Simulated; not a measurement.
# O6Ba2MoFe, PBE +U: a self-consistent calculation at fixed positions

Program: an electronic-structure code (development build), plane waves with its own PAW datasets. The cell is a known structure type with other elements put in, then strained and with its atoms displaced. It was generated, and needn't be a real material.

## Input

Lengths are in Å, energies in eV and positions fractional. Keys for the starting density, mixing and convergence are left out.

```yaml
crystal:
  lattice:
    - [-0.020693, 4.093748, 4.113899]
    - [4.078297, -0.01131, 4.104516]
    - [4.098161, 4.104229, -0.031173]
  atoms:
    - { symbol: O, position: [0.72657, 0.257354, 0.251133] }
    - { symbol: O, position: [0.235673, 0.749522, 0.248717] }
    - { symbol: O, position: [0.265435, 0.72201, 0.771841] }
    - { symbol: O, position: [0.734085, 0.278712, 0.713366] }
    - { symbol: O, position: [0.27889, 0.273131, 0.747349] }
    - { symbol: O, position: [0.720673, 0.732217, 0.261757] }
    - { symbol: Ba, position: [0.291446, 0.196018, 0.26999] }
    - { symbol: Ba, position: [0.754403, 0.766062, 0.744622] }
    - { symbol: Mo, position: [0.454248, 0.518665, 0.525507], spin: 2.0 }
    - { symbol: Fe, position: [0.016407, 0.985748, 0.029797], spin: 4.0 }
kpoints:
  mp_grid: { grid: [4, 4, 4], shift: [0.0, 0.5, 0.5] }
magnetization:
  spin_polarized: true
scf:
  occupations: { method: fermi_dirac }
hamiltonian:
  pseudopotentials: { kind: paw }
  xc: pbe
  hubbard:
    sites:
      - { species: Fe, l: d, u_eff: 2.0 }
      - { species: Mo, l: d, u_eff: 0.7 }
    projectors: all-electron-ortho-atomic
basis:
  ecutwfc: 420
```

## Result

- Free energy: -24744.9261 eV per cell, -2474.4926 eV per atom (its zero depends on the PAW datasets)
- Energy extrapolated to zero smearing: -24744.9044 eV per cell
- Valence electrons: 86
- k-points at the start of the run: 32
- Spin: collinear
- Total spin moment of the cell: about 4.0 μB

Electrons near each atom are the smooth valence density's integral over a sphere (radii in Å: O 0.95, Ba 1.40, Mo 1.40, Fe 1.40). The spheres may overlap, only waves up to 11 Å⁻¹ are summed, and the values aren't ionic charges. The spin moments are the program's own, from other spheres that don't overlap.

| Atom | Electrons | Spin moment, μB |
|---|---|---|
| O 1 | 5.64 | 0.10 |
| O 2 | 5.75 | 0.08 |
| O 3 | 5.73 | 0.03 |
| O 4 | 5.66 | 0.03 |
| O 5 | 5.81 | 0.03 |
| O 6 | 5.67 | 0.05 |
| Ba 7 | 7.43 | 0.00 |
| Ba 8 | 7.39 | 0.00 |
| Mo 9 | 13.79 | -0.02 |
| Fe 10 | 15.69 | 3.16 |

Long-wave Fourier components of the smooth valence density, as its integral over the cell times exp(-iG·r), in electrons:

| h k l | d, Å | Re | Im |
|---|---|---|---|
| 0 0 1 | 4.769 | 0.99 | -1.18 |
| 1 0 0 | 4.753 | -1.33 | -3.98 |
| 0 1 0 | 4.738 | 2.22 | 2.73 |
| 1 1 1 | 4.721 | 0.24 | -2.63 |
| 1 1 0 | 4.125 | 22.6 | 2.87 |
| 1 0 1 | 4.105 | 22.0 | -3.46 |
| 0 1 1 | 4.098 | 21.9 | -4.78 |
| 1 0 -1 | 2.922 | 15.5 | 2.16 |
| 0 1 -1 | 2.917 | 15.5 | 7.31 |
| 2 1 1 | 2.902 | 15.8 | -3.80 |
| 1 -1 0 | 2.901 | 15.0 | -1.97 |
| 1 1 2 | 2.900 | 15.1 | -8.35 |
| 1 2 1 | 2.893 | 16.2 | -1.64 |
| 1 1 -1 | 2.495 | 6.69 | 0.03 |

This state isn't known to be the ground state.
